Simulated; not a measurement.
# Cu2Dy2Li4, PBE +U: a self-consistent calculation at fixed positions

Program: an electronic-structure code (development build), plane waves with its own PAW datasets. The cell is a known structure type with other elements put in, at an estimated volume. It was generated, and needn't be a real material.

## Input

Lengths are in Å, energies in eV and positions fractional. Keys for the starting density, mixing and convergence are left out.

```yaml
crystal:
  lattice:
    - [4.3326627, 0.0, 0.0]
    - [-2.16633186, 3.75219893, 0.0]
    - [0.0, 0.0, 8.25047939]
  atoms:
    - { symbol: Cu, position: [0.0, 0.0, 0.25], spin: 1.0 }
    - { symbol: Cu, position: [0.0, 0.0, 0.75], spin: -1.0 }
    - { symbol: Dy, position: [0.6667, 0.3333, 0.25], spin: 5.0 }
    - { symbol: Dy, position: [0.3334, 0.6667, 0.75], spin: -5.0 }
    - { symbol: Li, position: [0.6667, 0.3333, 0.5846], spin: 0.0 }
    - { symbol: Li, position: [0.3334, 0.6667, 0.0846], spin: 0.0 }
    - { symbol: Li, position: [0.6667, 0.3333, 0.9154], spin: 0.0 }
    - { symbol: Li, position: [0.3333, 0.6666, 0.4154], spin: 0.0 }
kpoints:
  mp_grid: { grid: [5, 5, 2], shift: [0.0, 0.0, 0.5] }
magnetization:
  spin_polarized: true
scf:
  occupations: { method: fermi_dirac, width: 0.0148 }
hamiltonian:
  pseudopotentials: { kind: paw }
  xc: pbe
  hubbard:
    projectors: all-electron-ortho-atomic
    sites:
      - { species: Cu, l: d, u: 7.46, j: 0.67 }
      - { species: Dy, l: f, u: 7.86, j: 0.44 }
basis:
  ecutwfc: 420
```

## Result

- Free energy: -35272.4420 eV per cell, -4409.0553 eV per atom (its zero depends on the PAW datasets)
- Energy extrapolated to zero smearing: -35272.4420 eV per cell
- Valence electrons: 90
- k-points at the start of the run: 25
- Spin: collinear
- Total spin moment of the cell: about 0.0 μB

Electrons near each atom are the smooth valence density's integral over a sphere (radii in Å: Cu 1.40, Dy 1.40, Li 1.40). The spheres may overlap, only waves up to 11 Å⁻¹ are summed, and the values aren't ionic charges. The spin moments are the program's own, from other spheres that don't overlap.

| Atom | Electrons | Spin moment, μB |
|---|---|---|
| Cu 1 | 18.84 | 0.02 |
| Cu 2 | 18.84 | -0.02 |
| Dy 3 | 18.06 | 5.14 |
| Dy 4 | 18.06 | -5.14 |
| Li 5 | 2.85 | 0.01 |
| Li 6 | 2.85 | -0.01 |
| Li 7 | 2.86 | 0.01 |
| Li 8 | 2.85 | -0.01 |

Long-wave Fourier components of the smooth valence density, as its integral over the cell times exp(-iG·r), in electrons:

| h k l | d, Å | Re | Im |
|---|---|---|---|
| 0 0 2 | 4.125 | -58.8 | 0.00 |
| 0 1 0 | 3.752 | 13.5 | 0.00 |
| 1 -1 0 | 3.752 | 13.5 | 0.01 |
| 1 0 0 | 3.752 | 13.5 | 0.01 |
| 0 1 1 | 3.416 | -19.9 | 0.00 |
| 0 1 -1 | 3.416 | 19.9 | 0.00 |
| 1 -1 1 | 3.416 | -19.9 | 0.01 |
| 1 -1 -1 | 3.416 | 19.9 | -0.01 |
| 1 0 1 | 3.416 | 19.9 | -0.01 |
| 1 0 -1 | 3.416 | -19.9 | 0.01 |
| 0 1 2 | 2.776 | -17.9 | 0.00 |
| 0 1 -2 | 2.776 | -17.9 | 0.00 |
| 1 -1 2 | 2.776 | -17.9 | -0.01 |
| 1 -1 -2 | 2.776 | -17.9 | -0.01 |

This state isn't known to be the ground state. An open f shell has many self-consistent states, and a run often ends in a higher one.
